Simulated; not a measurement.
# Cs2Cl6I, r2SCAN: a self-consistent calculation at fixed positions

Program: an electronic-structure code (development build), plane waves with its own PAW datasets. The cell is a crystal's, with a point defect. It was generated, and needn't be a real material.

## Input

Lengths are in Å, energies in eV and positions fractional. Keys for the starting density, mixing and convergence are left out.

```yaml
crystal:
  lattice:
    - [-0.059641, 5.374522, 5.401307]
    - [5.354701, 0.010529, 5.331136]
    - [5.324565, 5.274215, 0.040665]
  atoms:
    - { symbol: Cs, position: [0.23627, 0.253602, 0.252668] }
    - { symbol: Cs, position: [0.775756, 0.732616, 0.72318] }
    - { symbol: Cl, position: [0.763248, 0.240441, 0.238466] }
    - { symbol: Cl, position: [0.259974, 0.776221, 0.188638] }
    - { symbol: Cl, position: [0.231512, 0.775081, 0.771609] }
    - { symbol: Cl, position: [0.776658, 0.234501, 0.756296] }
    - { symbol: Cl, position: [0.249969, 0.248779, 0.72825] }
    - { symbol: I, position: [0.777157, 0.77431, 0.220175] }
    - { symbol: Cl, position: [0.012966, 0.993674, 0.00525] }
kpoints:
  mp_grid: { grid: [3, 3, 3], shift: [0.5, 0.5, 0.5] }
magnetization:
  spin_polarized: false
scf:
  occupations: { method: fermi_dirac }
  lower_state_search: "off"
hamiltonian:
  pseudopotentials: { kind: paw }
  xc: r2scan
total_charge: -1
basis:
  ecutwfc: 500
```

## Result

- Free energy: -25404.5587 eV per cell, -2822.7287 eV per atom (its zero depends on the PAW datasets)
- Energy extrapolated to zero smearing: -25404.4580 eV per cell
- Valence electrons: 78
- k-points at the start of the run: 14
- Spin: not polarised

Electrons near each atom are the smooth valence density's integral over a sphere (radii in Å: Cs 1.40, Cl 1.28, I 1.40). The spheres may overlap, only waves up to 11 Å⁻¹ are summed, and the values aren't ionic charges.

| Atom | Electrons |
|---|---|
| Cs 1 | 6.69 |
| Cs 2 | 6.69 |
| Cl 3 | 6.17 |
| Cl 4 | 6.18 |
| Cl 5 | 6.19 |
| Cl 6 | 6.16 |
| Cl 7 | 6.15 |
| I 8 | 15.10 |
| Cl 9 | 6.17 |

Long-wave Fourier components of the smooth valence density, as its integral over the cell times exp(-iG·r), in electrons:

| h k l | d, Å | Re | Im |
|---|---|---|---|
| 1 0 0 | 6.260 | 11.7 | 7.94 |
| 1 1 1 | 6.168 | 12.0 | 8.15 |
| 0 1 0 | 6.151 | 10.0 | 8.40 |
| 0 0 1 | 6.105 | 10.1 | -8.21 |
| 0 1 1 | 5.369 | 13.4 | 2.40 |
| 1 1 0 | 5.345 | -3.00 | 2.12 |
| 1 0 1 | 5.318 | 13.5 | -0.86 |
| 1 -1 0 | 3.810 | 11.3 | -1.29 |
| 2 1 1 | 3.809 | -2.85 | 3.11 |
| 1 0 -1 | 3.798 | -3.46 | 0.72 |
| 1 2 1 | 3.778 | -3.02 | 4.58 |
| 1 1 2 | 3.747 | 11.5 | 1.92 |
| 0 1 -1 | 3.731 | -2.26 | 6.20 |
| 1 -1 -1 | 3.259 | 0.78 | 6.46 |

This state isn't known to be the ground state.
